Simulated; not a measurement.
# K4Co2Te4, PBE: a self-consistent calculation at fixed positions

Program: an electronic-structure code (development build), plane waves with its own PAW datasets. The cell is a known structure type with other elements put in, then strained and with its atoms displaced. It was generated, and needn't be a real material.

## Input

Lengths are in Å, energies in eV and positions fractional. Keys for the starting density, mixing and convergence are left out.

```yaml
crystal:
  lattice:
    - [6.814337, 0.083285, -0.104339]
    - [3.31878, -7.211682, -0.040991]
    - [0.091584, 0.009245, -6.137901]
  atoms:
    - { symbol: K, position: [0.776527, 0.437854, 0.743044] }
    - { symbol: K, position: [0.203524, 0.573795, 0.255791] }
    - { symbol: K, position: [0.421369, 0.172193, 0.728522] }
    - { symbol: K, position: [0.600592, 0.821452, 0.249686] }
    - { symbol: Co, position: [0.984378, 0.002713, 0.991251] }
    - { symbol: Co, position: [0.987904, 0.00938, 0.502644] }
    - { symbol: Te, position: [0.28191, 0.797697, 0.755217] }
    - { symbol: Te, position: [0.73521, 0.200209, 0.223821] }
    - { symbol: Te, position: [0.063555, 0.199091, 0.264887] }
    - { symbol: Te, position: [0.945211, 0.790725, 0.752464] }
kpoints:
  mp_grid: { grid: [3, 3, 3], shift: [0.5, 0.0, 0.0] }
magnetization:
  spin_polarized: false
scf:
  occupations: { method: gaussian, width: 0.0534 }
  lower_state_search: "off"
hamiltonian:
  pseudopotentials: { kind: paw }
  xc: pbe
basis:
  ecutwfc: 420
```

## Result

- Free energy: -44319.8314 eV per cell, -4431.9831 eV per atom (its zero depends on the PAW datasets)
- Energy extrapolated to zero smearing: -44319.8247 eV per cell
- Valence electrons: 134
- k-points at the start of the run: 14
- Spin: not polarised

Electrons near each atom are the smooth valence density's integral over a sphere (radii in Å: K 1.40, Co 1.39, Te 1.40). The spheres may overlap, only waves up to 11 Å⁻¹ are summed, and the values aren't ionic charges.

| Atom | Electrons |
|---|---|
| K 1 | 7.86 |
| K 2 | 7.85 |
| K 3 | 7.82 |
| K 4 | 7.82 |
| Co 5 | 17.18 |
| Co 6 | 17.05 |
| Te 7 | 14.51 |
| Te 8 | 14.67 |
| Te 9 | 14.65 |
| Te 10 | 14.58 |

Long-wave Fourier components of the smooth valence density, as its integral over the cell times exp(-iG·r), in electrons:

| h k l | d, Å | Re | Im |
|---|---|---|---|
| 0 1 0 | 7.252 | 42.0 | -0.23 |
| 1 0 0 | 6.223 | 44.0 | 3.39 |
| 0 0 1 | 6.136 | 0.03 | 1.32 |
| 1 1 0 | 6.108 | 44.1 | 1.07 |
| 0 1 -1 | 4.690 | 30.7 | 0.99 |
| 0 1 1 | 4.678 | -29.7 | 1.41 |
| 1 0 1 | 4.433 | 8.48 | 1.62 |
| 1 1 1 | 4.386 | -4.54 | 3.70 |
| 1 0 -1 | 4.308 | -9.49 | 3.97 |
| 1 1 -1 | 4.274 | 10.1 | 1.11 |
| 1 -1 0 | 3.988 | 13.2 | 3.30 |
| 1 2 0 | 3.898 | 15.2 | -1.08 |
| 0 2 0 | 3.626 | -7.78 | -4.37 |
| 2 1 0 | 3.405 | 27.5 | 4.77 |

This state isn't known to be the ground state.
